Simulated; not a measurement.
# Ge4Cd2Bi4, PBE: a self-consistent calculation at fixed positions

Program: an electronic-structure code (development build), plane waves with its own PAW datasets. The cell is a known structure type with other elements put in, then strained and with its atoms displaced. It was generated, and needn't be a real material.

## Input

Lengths are in Å, energies in eV and positions fractional. Keys for the starting density, mixing and convergence are left out.

```yaml
crystal:
  lattice:
    - [7.512743, 0.140474, 0.040985]
    - [0.140474, 7.452896, 0.096057]
    - [0.024074, 0.056422, 4.481719]
  atoms:
    - { symbol: Ge, position: [0.093592, 0.628132, 0.480756] }
    - { symbol: Ge, position: [0.357642, 0.151793, 0.484871] }
    - { symbol: Ge, position: [0.835394, 0.396786, 0.517078] }
    - { symbol: Ge, position: [0.627693, 0.8581, 0.476017] }
    - { symbol: Cd, position: [0.980261, 0.996861, 0.522694] }
    - { symbol: Cd, position: [0.498524, 0.497223, 0.52376] }
    - { symbol: Bi, position: [0.174412, 0.366998, 0.993428] }
    - { symbol: Bi, position: [0.707081, 0.176277, 0.998469] }
    - { symbol: Bi, position: [0.807671, 0.660476, 0.026758] }
    - { symbol: Bi, position: [0.32945, 0.810689, 0.92252] }
kpoints:
  mp_grid: { grid: [3, 3, 4], shift: [0.0, 0.5, 0.0] }
magnetization:
  spin_polarized: false
scf:
  occupations: { method: fermi_dirac }
  lower_state_search: "off"
hamiltonian:
  pseudopotentials: { kind: paw }
  xc: pbe
basis:
  ecutwfc: 420
```

## Result

- Free energy: -83272.0359 eV per cell, -8327.2036 eV per atom (its zero depends on the PAW datasets)
- Energy extrapolated to zero smearing: -83271.9451 eV per cell
- Valence electrons: 156
- k-points at the start of the run: 19
- Spin: not polarised

Electrons near each atom are the smooth valence density's integral over a sphere (radii in Å: Ge 1.40, Cd 1.40, Bi 1.40). The spheres may overlap, only waves up to 11 Å⁻¹ are summed, and the values aren't ionic charges.

| Atom | Electrons |
|---|---|
| Ge 1 | 12.81 |
| Ge 2 | 12.64 |
| Ge 3 | 12.91 |
| Ge 4 | 12.74 |
| Cd 5 | 18.67 |
| Cd 6 | 18.76 |
| Bi 7 | 12.77 |
| Bi 8 | 12.74 |
| Bi 9 | 12.82 |
| Bi 10 | 12.73 |

Long-wave Fourier components of the smooth valence density, as its integral over the cell times exp(-iG·r), in electrons:

| h k l | d, Å | Re | Im |
|---|---|---|---|
| 1 0 0 | 7.508 | 1.04 | 7.04 |
| 0 1 0 | 7.447 | -8.76 | 2.88 |
| 1 1 0 | 5.389 | 2.74 | 1.95 |
| 1 -1 0 | 5.191 | 4.17 | 0.12 |
| 0 0 1 | 4.480 | -36.3 | 5.60 |
| 0 1 1 | 3.883 | -1.49 | -0.01 |
| 1 0 1 | 3.865 | 5.23 | -3.66 |
| 1 0 -1 | 3.830 | -3.25 | -0.72 |
| 0 1 -1 | 3.797 | -0.63 | -1.23 |
| 2 0 0 | 3.754 | -0.02 | 5.01 |
| 0 2 0 | 3.724 | 9.24 | 0.96 |
| 1 1 1 | 3.489 | -8.63 | 9.46 |
| 1 -1 -1 | 3.410 | -19.8 | 9.44 |
| 2 1 0 | 3.404 | 8.16 | 12.5 |

This state isn't known to be the ground state.
